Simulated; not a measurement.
# O7Mg2P2, r2SCAN: a self-consistent calculation at fixed positions

Program: an electronic-structure code (development build), plane waves with its own PAW datasets. The cell is strained, with displaced atoms. It was generated, and needn't be a real material.

## Input

Lengths are in Å, energies in eV and positions fractional. Keys for the starting density, mixing and convergence are left out.

```yaml
crystal:
  lattice:
    - [3.226973, 4.127134, -0.009138]
    - [3.190848, -4.098819, 0.006982]
    - [1.086431, 0.013303, -4.26806]
  atoms:
    - { symbol: O, position: [0.987051, 0.990201, 0.000756] }
    - { symbol: O, position: [0.390111, 0.084807, 0.305532] }
    - { symbol: O, position: [0.932309, 0.621779, 0.689292] }
    - { symbol: O, position: [0.614282, 0.935259, 0.704657] }
    - { symbol: O, position: [0.077547, 0.383333, 0.290312] }
    - { symbol: Mg, position: [0.290205, 0.675471, 0.505718] }
    - { symbol: Mg, position: [0.68686, 0.30211, 0.475133] }
    - { symbol: P, position: [0.201754, 0.234466, 0.074321] }
    - { symbol: P, position: [0.781078, 0.768389, 0.890049] }
    - { symbol: O, position: [0.384768, 0.39028, 0.80717] }
    - { symbol: O, position: [0.582163, 0.591327, 0.227692] }
kpoints:
  mp_grid: { grid: [4, 4, 4], shift: [0.0, 0.0, 0.0] }
magnetization:
  spin_polarized: false
scf:
  occupations: { method: gaussian, width: 0.1155 }
  lower_state_search: "off"
hamiltonian:
  pseudopotentials: { kind: paw }
  xc: r2scan
basis:
  ecutwfc: 500
```

## Result

- Free energy: -9360.7179 eV per cell, -850.9744 eV per atom (its zero depends on the PAW datasets)
- Energy extrapolated to zero smearing: -9360.7179 eV per cell
- Valence electrons: 72
- k-points at the start of the run: 36
- Spin: not polarised

Electrons near each atom are the smooth valence density's integral over a sphere (radii in Å: O 0.95, Mg 1.40, P 1.39). The spheres may overlap, only waves up to 11 Å⁻¹ are summed, and the values aren't ionic charges.

| Atom | Electrons |
|---|---|
| O 1 | 6.10 |
| O 2 | 5.81 |
| O 3 | 6.02 |
| O 4 | 5.90 |
| O 5 | 6.05 |
| Mg 6 | 9.89 |
| Mg 7 | 9.87 |
| P 8 | 9.77 |
| P 9 | 8.84 |
| O 10 | 6.15 |
| O 11 | 5.90 |

Long-wave Fourier components of the smooth valence density, as its integral over the cell times exp(-iG·r), in electrons:

| h k l | d, Å | Re | Im |
|---|---|---|---|
| 1 0 0 | 4.979 | -6.04 | -1.02 |
| 0 1 0 | 4.943 | -7.45 | -1.15 |
| 0 0 1 | 4.268 | -10.5 | -1.04 |
| 1 -1 0 | 4.113 | 0.85 | 0.71 |
| 1 0 1 | 3.618 | 2.57 | 0.95 |
| 0 1 1 | 3.593 | -0.03 | 0.96 |
| 1 1 0 | 3.109 | 0.58 | 4.17 |
| 1 -1 1 | 2.967 | 21.0 | 1.34 |
| 1 0 -1 | 2.961 | 11.8 | -1.23 |
| 0 1 -1 | 2.959 | 15.2 | -1.75 |
| 1 -1 -1 | 2.956 | 22.0 | 0.96 |
| 1 1 1 | 2.873 | -18.5 | -2.99 |
| 2 -1 0 | 2.516 | 7.79 | 0.16 |
| 1 -2 0 | 2.502 | 6.83 | -0.79 |

This state isn't known to be the ground state.
